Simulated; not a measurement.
# Ru4Sb2Te4, PBE with spin-orbit coupling: a self-consistent calculation at fixed positions

Program: an electronic-structure code (development build), plane waves with its own PAW datasets. The cell is a known structure type with other elements put in, at an estimated volume. It was generated, and needn't be a real material.

## Input

Lengths are in Å, energies in eV and positions fractional. Keys for the starting density, mixing and convergence are left out.

```yaml
crystal:
  lattice:
    - [1.968054, 3.408767, 0.0]
    - [-1.968054, 3.408767, 0.0]
    - [0.0, 0.0, 15.790755]
  atoms:
    - { symbol: Ru, position: [0.0, 0.0, 0.1657] }
    - { symbol: Ru, position: [0.0, 0.0, 0.6657] }
    - { symbol: Ru, position: [0.0, 0.0, 0.3343] }
    - { symbol: Ru, position: [0.0, 0.0, 0.8343] }
    - { symbol: Sb, position: [0.33333, 0.33334, 0.25] }
    - { symbol: Sb, position: [0.66666, 0.66667, 0.75] }
    - { symbol: Te, position: [0.33333, 0.33334, 0.58704] }
    - { symbol: Te, position: [0.66666, 0.66667, 0.08704] }
    - { symbol: Te, position: [0.33333, 0.33334, 0.91296] }
    - { symbol: Te, position: [0.66667, 0.66667, 0.41296] }
kpoints:
  mp_grid: { grid: [5, 5, 2], shift: [0.0, 0.0, 0.0] }
magnetization:
  noncollinear: true
  spin_orbit: true
scf:
  occupations: { method: fermi_dirac, width: 0.0258 }
hamiltonian:
  pseudopotentials: { kind: paw_fr }
  xc: pbe
basis:
  ecutwfc: 420
```

## Result

- Free energy: -64425.2437 eV per cell, -6442.5244 eV per atom (its zero depends on the PAW datasets)
- Energy extrapolated to zero smearing: -64425.2324 eV per cell
- Valence electrons: 158
- k-points at the start of the run: 10
- Spin: spinor wavefunctions, with every site's spin moment under 0.01 μB

Electrons near each atom are the smooth valence density's integral over a sphere (radii in Å: Ru 1.40, Sb 1.40, Te 1.40). The spheres may overlap, only waves up to 11 Å⁻¹ are summed, and the values aren't ionic charges.

| Atom | Electrons |
|---|---|
| Ru 1 | 15.52 |
| Ru 2 | 15.52 |
| Ru 3 | 15.52 |
| Ru 4 | 15.52 |
| Sb 5 | 13.42 |
| Sb 6 | 13.42 |
| Te 7 | 14.22 |
| Te 8 | 14.22 |
| Te 9 | 14.22 |
| Te 10 | 14.22 |

Long-wave Fourier components of the smooth valence density, as its integral over the cell times exp(-iG·r), in electrons:

| h k l | d, Å | Re | Im |
|---|---|---|---|
| 0 0 2 | 7.895 | -29.5 | 0.00 |
| 0 0 4 | 3.948 | -29.6 | 0.00 |
| 0 1 0 | 3.409 | 12.6 | 0.00 |
| 1 1 0 | 3.409 | 12.6 | 0.00 |
| 1 0 0 | 3.409 | 12.6 | 0.00 |
| 0 1 1 | 3.332 | 1.73 | 0.00 |
| 0 1 -1 | 3.332 | -1.73 | 0.00 |
| 1 1 1 | 3.332 | -1.73 | 0.00 |
| 1 1 -1 | 3.332 | 1.73 | 0.00 |
| 1 0 1 | 3.332 | 1.73 | 0.00 |
| 1 0 -1 | 3.332 | -1.73 | 0.00 |
| 0 1 2 | 3.130 | -19.4 | 0.00 |
| 0 1 -2 | 3.130 | -19.4 | 0.00 |
| 1 0 2 | 3.130 | -19.4 | 0.00 |

This state isn't known to be the ground state.
